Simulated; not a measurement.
# YMn4, a composed functional: a self-consistent calculation at fixed positions

Program: an electronic-structure code (development build), plane waves with its own PAW datasets. The cell is a known structure type with other elements put in, at an estimated volume. It was generated, and needn't be a real material.

## Input

Lengths are in Å, energies in eV and positions fractional. Keys for the starting density, mixing and convergence are left out.

```yaml
crystal:
  lattice:
    - [4.273377, 0.0, 0.0]
    - [0.0, 4.273377, 0.0]
    - [0.0, 0.0, 4.273377]
  atoms:
    - { symbol: "Y", position: [0.0, 0.0, 0.0] }
    - { symbol: Mn, position: [0.5, 0.5, 0.5] }
    - { symbol: Mn, position: [0.0, 0.5, 0.5] }
    - { symbol: Mn, position: [0.5, 0.0, 0.5] }
    - { symbol: Mn, position: [0.5, 0.5, 0.0] }
kpoints:
  mp_grid: { grid: [3, 3, 3], shift: [0, 0, 0] }
magnetization:
  spin_polarized: false
scf:
  occupations: { method: fermi_dirac }
hamiltonian:
  pseudopotentials: { kind: paw }
  xc: { preset: r2scan0, exx: 0.397 }
basis:
  ecutwfc: 500
```

## Result

The hybrid ran on the mesh above. Its free energy and density were then corrected to a 4×4×4 mesh, by adding the change that an r2SCAN run showed between the two meshes.

- Free energy: -19450.3044 eV per cell, -3890.0609 eV per atom (its zero depends on the PAW datasets)
- Valence electrons: 71
- k-points at the start of the run: 4
- Spin: not polarised

Electrons near each atom are the smooth valence density's integral over a sphere (radii in Å: Y 1.40, Mn 1.40). The spheres may overlap, only waves up to 11 Å⁻¹ are summed, and the values aren't ionic charges.

| Atom | Electrons |
|---|---|
| Y 1 | 8.81 |
| Mn 2 | 16.18 |
| Mn 3 | 14.82 |
| Mn 4 | 14.82 |
| Mn 5 | 14.82 |

Long-wave Fourier components of the smooth valence density, as its integral over the cell times exp(-iG·r), in electrons:

| h k l | d, Å | Re | Im |
|---|---|---|---|
| 0 0 1 | 4.273 | -17.5 | 0.00 |
| 0 1 0 | 4.273 | -17.5 | 0.00 |
| 1 0 0 | 4.273 | -17.5 | 0.00 |
| 0 1 1 | 3.022 | 5.30 | 0.00 |
| 0 1 -1 | 3.022 | 5.30 | 0.00 |
| 1 0 1 | 3.022 | 5.30 | 0.00 |
| 1 0 -1 | 3.022 | 5.30 | 0.00 |
| 1 1 0 | 3.022 | 5.30 | 0.00 |
| 1 -1 0 | 3.022 | 5.30 | 0.00 |
| 1 1 1 | 2.467 | 21.9 | 0.00 |
| 1 1 -1 | 2.467 | 21.9 | 0.00 |
| 1 -1 1 | 2.467 | 21.9 | 0.00 |
| 1 -1 -1 | 2.467 | 21.9 | 0.00 |
| 0 0 2 | 2.137 | 34.8 | 0.00 |

This state isn't known to be the ground state.
